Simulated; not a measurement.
# O2La, a composed functional: a self-consistent calculation at fixed positions

Program: an electronic-structure code (development build), plane waves with its own PAW datasets. The system is an isolated atom, molecule or cluster in a periodic box.

## Input

Lengths are in Å, energies in eV and positions fractional. Keys for the starting density, mixing and convergence are left out.

```yaml
crystal:
  lattice:
    - [11.781871, 0.0, 0.0]
    - [0.0, 11.623795, 0.0]
    - [0.0, 0.0, 9.726888]
  atoms:
    - { symbol: O, position: [0.386419382, 0.383745363, 0.447517876], spin: 0.3333 }
    - { symbol: La, position: [0.422512365, 0.555290187, 0.552482124], spin: 0.3333 }
    - { symbol: O, position: [0.613580618, 0.616254637, 0.489073965], spin: 0.3333 }
kpoints:
  mp_grid: { grid: [1, 1, 1], shift: [0.0, 0.0, 0.0] }
magnetization:
  spin_polarized: true
scf:
  occupations: { method: gaussian, width: 0.1841 }
hamiltonian:
  pseudopotentials: { kind: paw }
  xc: { exchange: rpw86, correlation: pbe }
basis:
  ecutwfc: 420
```

## Result

- Free energy: -7449.9086 eV per cell, -2483.3029 eV per atom (its zero depends on the PAW datasets)
- Energy extrapolated to zero smearing: -7449.9037 eV per cell
- Valence electrons: 23
- k-points at the start of the run: 1
- Spin: collinear
- Total spin moment of the cell: about 1.0 μB

Electrons near each atom are the smooth valence density's integral over a sphere (radii in Å: O 0.95, La 1.40). The spheres may overlap, only waves up to 11 Å⁻¹ are summed, and the values aren't ionic charges. The spin moments are the program's own, from other spheres that don't overlap.

| Atom | Electrons | Spin moment, μB |
|---|---|---|
| O 1 | 5.39 | 0.31 |
| La 2 | 8.20 | -0.01 |
| O 3 | 5.32 | 0.68 |

Long-wave Fourier components of the smooth valence density, as its integral over the cell times exp(-iG·r), in electrons:

| h k l | d, Å | Re | Im |
|---|---|---|---|
| 1 0 0 | 11.782 | -17.8 | -4.30 |
| 0 1 0 | 11.624 | -18.2 | 3.01 |
| 0 0 1 | 9.727 | -20.8 | 0.34 |
| 1 1 0 | 8.275 | 10.0 | 1.27 |
| 1 -1 0 | 8.275 | 18.4 | 6.37 |
| 1 0 1 | 7.501 | 16.4 | 3.02 |
| 1 0 -1 | 7.501 | 16.0 | 4.08 |
| 0 1 1 | 7.460 | 14.5 | -3.52 |
| 0 1 -1 | 7.460 | 18.4 | -2.13 |
| 1 1 1 | 6.303 | -7.65 | 1.39 |
| 1 1 -1 | 6.303 | -10.1 | -3.02 |
| 1 -1 1 | 6.303 | -18.7 | -6.25 |
| 1 -1 -1 | 6.303 | -14.9 | -4.87 |
| 2 0 0 | 5.891 | 6.03 | 6.38 |

This state isn't known to be the ground state.
